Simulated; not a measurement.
# Nd6O6, r2SCAN: a self-consistent calculation at fixed positions

Program: an electronic-structure code (development build), plane waves with its own PAW datasets. The cell is a slab in vacuum. It was generated, and needn't be a real material.

## Input

Lengths are in Å, energies in eV and positions fractional. Keys for the starting density, mixing and convergence are left out.

```yaml
crystal:
  lattice:
    - [3.538559, 0.0, 0.0]
    - [-0.158465, -3.55793, 0.0]
    - [0.0, 0.0, 22.948818]
  atoms:
    - { symbol: Nd, position: [0.263824, 0.758387, 0.053309] }
    - { symbol: Nd, position: [0.779102, 0.245929, 0.157311] }
    - { symbol: Nd, position: [0.324037, 0.760309, 0.265271] }
    - { symbol: Nd, position: [0.833464, 0.265394, 0.371571] }
    - { symbol: Nd, position: [0.356371, 0.773934, 0.47276] }
    - { symbol: Nd, position: [0.871277, 0.285689, 0.580462] }
    - { symbol: O, position: [0.748682, 0.244898, 0.055659] }
    - { symbol: O, position: [0.28348, 0.778373, 0.156948] }
    - { symbol: O, position: [0.819358, 0.264135, 0.26212] }
    - { symbol: O, position: [0.342524, 0.782258, 0.37018] }
    - { symbol: O, position: [0.849588, 0.295329, 0.473534] }
    - { symbol: O, position: [0.388798, 0.813042, 0.577888] }
kpoints:
  mp_grid: { grid: [5, 5, 1], shift: [0.5, 0.5, 0.0] }
magnetization:
  spin_polarized: false
scf:
  occupations: { method: fermi_dirac }
  lower_state_search: standard
hamiltonian:
  pseudopotentials: { kind: paw }
  xc: r2scan
basis:
  ecutwfc: 500
```

## Result

- Free energy: -47486.4028 eV per cell, -3957.2002 eV per atom (its zero depends on the PAW datasets)
- Valence electrons: 120
- Spin: not polarised

Electrons near each atom are the smooth valence density's integral over a sphere (radii in Å: Nd 1.40, O 0.95). The spheres may overlap, only waves up to 11 Å⁻¹ are summed, and the values aren't ionic charges.

| Atom | Electrons |
|---|---|
| Nd 1 | 11.65 |
| Nd 2 | 11.74 |
| Nd 3 | 11.70 |
| Nd 4 | 11.74 |
| Nd 5 | 11.74 |
| Nd 6 | 11.62 |
| O 7 | 5.68 |
| O 8 | 5.71 |
| O 9 | 5.70 |
| O 10 | 5.72 |
| O 11 | 5.71 |
| O 12 | 5.67 |

Long-wave Fourier components of the smooth valence density, as its integral over the cell times exp(-iG·r), in electrons:

| h k l | d, Å | Re | Im |
|---|---|---|---|
| 0 0 1 | 22.949 | -22.7 | -50.9 |
| 0 0 2 | 11.474 | 15.9 | -16.7 |
| 0 0 3 | 7.650 | -6.99 | -3.82 |
| 0 0 4 | 5.737 | -2.97 | -16.5 |
| 0 0 5 | 4.590 | 6.24 | -4.21 |
| 0 0 6 | 3.825 | -9.67 | -4.46 |
| 0 1 0 | 3.558 | 1.93 | -0.22 |
| 1 0 0 | 3.535 | -0.93 | 0.51 |
| 0 1 1 | 3.516 | 2.19 | 1.17 |
| 0 1 -1 | 3.516 | -0.19 | 3.64 |
| 1 0 1 | 3.494 | -1.20 | -0.98 |
| 1 0 -1 | 3.494 | 0.11 | -4.19 |
| 0 1 2 | 3.398 | -2.52 | 0.66 |
| 0 1 -2 | 3.398 | 2.24 | 3.17 |

This state isn't known to be the ground state.
